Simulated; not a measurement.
# Cd4As6Br2, PBE: a self-consistent calculation at fixed positions

Program: an electronic-structure code (development build), plane waves with its own PAW datasets. The cell is disordered. It was generated, and needn't be a real material.

## Input

Lengths are in Å, energies in eV and positions fractional. Keys for the starting density, mixing and convergence are left out.

```yaml
crystal:
  lattice:
    - [7.51928, -0.680925, -0.64832]
    - [-0.06656, 6.970704, 0.091116]
    - [-1.153063, -0.712536, 6.643046]
  atoms:
    - { symbol: Cd, position: [0.681078, 0.176325, 0.676673] }
    - { symbol: Cd, position: [0.167967, 0.523889, 0.606158] }
    - { symbol: Cd, position: [0.814963, 0.269543, 0.260093] }
    - { symbol: Cd, position: [0.351838, 0.212541, 0.91581] }
    - { symbol: As, position: [0.801177, 0.619678, 0.702813] }
    - { symbol: As, position: [0.491018, 0.939837, 0.252088] }
    - { symbol: As, position: [0.490944, 0.521951, 0.309487] }
    - { symbol: As, position: [0.055433, 0.965882, 0.528336] }
    - { symbol: As, position: [0.514511, 0.811228, 0.836123] }
    - { symbol: As, position: [0.806459, 0.706211, 0.176859] }
    - { symbol: Br, position: [0.988797, 0.983983, 0.960314] }
    - { symbol: Br, position: [0.101726, 0.497843, 0.069188] }
kpoints:
  mp_grid: { grid: [3, 3, 3], shift: [0.5, 0.0, 0.5] }
magnetization:
  spin_polarized: false
scf:
  occupations: { method: fermi_dirac }
  lower_state_search: "off"
hamiltonian:
  pseudopotentials: { kind: paw }
  xc: pbe
basis:
  ecutwfc: 420
```

## Result

- Free energy: -67716.8279 eV per cell, -5643.0690 eV per atom (its zero depends on the PAW datasets)
- Energy extrapolated to zero smearing: -67716.7065 eV per cell
- Valence electrons: 184
- k-points at the start of the run: 14
- Spin: not polarised

Electrons near each atom are the smooth valence density's integral over a sphere (radii in Å: Cd 1.40, As 1.40, Br 1.40). The spheres may overlap, only waves up to 11 Å⁻¹ are summed, and the values aren't ionic charges.

| Atom | Electrons |
|---|---|
| Cd 1 | 18.53 |
| Cd 2 | 18.52 |
| Cd 3 | 18.52 |
| Cd 4 | 18.54 |
| As 5 | 13.58 |
| As 6 | 13.60 |
| As 7 | 13.59 |
| As 8 | 13.54 |
| As 9 | 13.60 |
| As 10 | 13.57 |
| Br 11 | 5.99 |
| Br 12 | 6.00 |

Long-wave Fourier components of the smooth valence density, as the integral over the cell of the density times exp(-iG·r), in electrons:

| h k l | d, Å | Re | Im |
|---|---|---|---|
| 1 0 0 | 7.291 | -10.7 | 20.6 |
| 0 1 0 | 6.887 | -3.92 | -3.99 |
| 0 0 1 | 6.529 | -6.38 | 6.18 |
| 1 0 -1 | 5.628 | -31.2 | -5.94 |
| 1 -1 0 | 5.357 | -9.04 | 1.51 |
| 0 1 -1 | 5.048 | 7.74 | -6.68 |
| 1 1 0 | 4.717 | -11.1 | 6.46 |
| 0 1 1 | 4.479 | 10.9 | 1.58 |
| 1 1 -1 | 4.368 | -12.5 | 5.88 |
| 1 -1 -1 | 4.348 | 7.84 | -5.45 |
| 1 0 1 | 4.345 | -2.98 | -1.36 |
| 1 -1 1 | 3.962 | 17.3 | -9.27 |
| 2 0 0 | 3.646 | -2.82 | 5.02 |
| 2 0 -1 | 3.596 | -21.6 | 47.0 |

This state isn't known to be the ground state.
